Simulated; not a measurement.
# EuIn3Zn, PBE0: a self-consistent calculation at fixed positions

Program: an electronic-structure code (development build), plane waves with its own PAW datasets. The cell is a known structure type with other elements put in, then strained and with its atoms displaced. It was generated, and needn't be a real material.

## Input

Lengths are in Å, energies in eV and positions fractional. Keys for the starting density, mixing and convergence are left out.

```yaml
crystal:
  lattice:
    - [-0.003766, 4.585775, -0.001432]
    - [4.583387, -0.003766, -0.000149]
    - [2.29001, 2.292932, -6.185151]
  atoms:
    - { symbol: Eu, position: [0.966475, 0.029952, 0.039218], spin: 7.0 }
    - { symbol: In, position: [0.655796, 0.607763, 0.767182] }
    - { symbol: In, position: [0.411315, 0.393976, 0.234281] }
    - { symbol: In, position: [0.749352, 0.201215, 0.505356] }
    - { symbol: Zn, position: [0.24033, 0.717755, 0.492251] }
kpoints:
  mp_grid: { grid: [3, 3, 2], shift: [0, 0, 0] }
magnetization:
  spin_polarized: true
scf:
  occupations: { method: fermi_dirac }
hamiltonian:
  pseudopotentials: { kind: paw }
  xc: pbe0
basis:
  ecutwfc: 420
```

## Result

The hybrid ran on the mesh above. Its free energy and density were then corrected to a 4×4×3 mesh, by adding the change that a PBE run showed between the two meshes.

- Free energy: -28890.4802 eV per cell, -5778.0960 eV per atom (its zero depends on the PAW datasets)
- Valence electrons: 68
- k-points at the start of the run: 10
- Spin: collinear
- Total spin moment of the cell: about 7.0 μB

Electrons near each atom are the smooth valence density's integral over a sphere (radii in Å: Eu 1.40, In 1.40, Zn 1.40). The spheres may overlap, only waves up to 11 Å⁻¹ are summed, and the values aren't ionic charges. The spin moments are the program's own, from other spheres that don't overlap.

| Atom | Electrons | Spin moment, μB |
|---|---|---|
| Eu 1 | 14.80 | 6.96 |
| In 2 | 11.58 | -0.01 |
| In 3 | 11.61 | 0.00 |
| In 4 | 11.56 | -0.01 |
| Zn 5 | 11.13 | -0.01 |

Long-wave Fourier components of the smooth valence density, as its integral over the cell times exp(-iG·r), in electrons:

| h k l | d, Å | Re | Im |
|---|---|---|---|
| 0 0 1 | 6.184 | -5.74 | -3.70 |
| 1 0 1 | 4.301 | -3.49 | 2.91 |
| 1 0 0 | 4.299 | -0.98 | 5.36 |
| 0 1 1 | 4.298 | -2.50 | -5.40 |
| 0 1 0 | 4.298 | -2.09 | -1.81 |
| 1 -1 0 | 3.244 | 8.80 | 4.40 |
| 1 1 1 | 3.239 | 9.66 | -10.8 |
| 0 0 2 | 3.092 | 9.83 | -4.32 |
| 1 0 2 | 3.067 | 19.9 | -5.39 |
| 0 1 2 | 3.065 | 16.8 | -5.76 |
| 0 1 -1 | 3.065 | 17.0 | -0.61 |
| 1 0 -1 | 3.065 | 18.4 | 3.27 |
| 1 -1 1 | 2.873 | 27.2 | -2.35 |
| 1 -1 -1 | 2.873 | 22.6 | 2.12 |

This state isn't known to be the ground state.
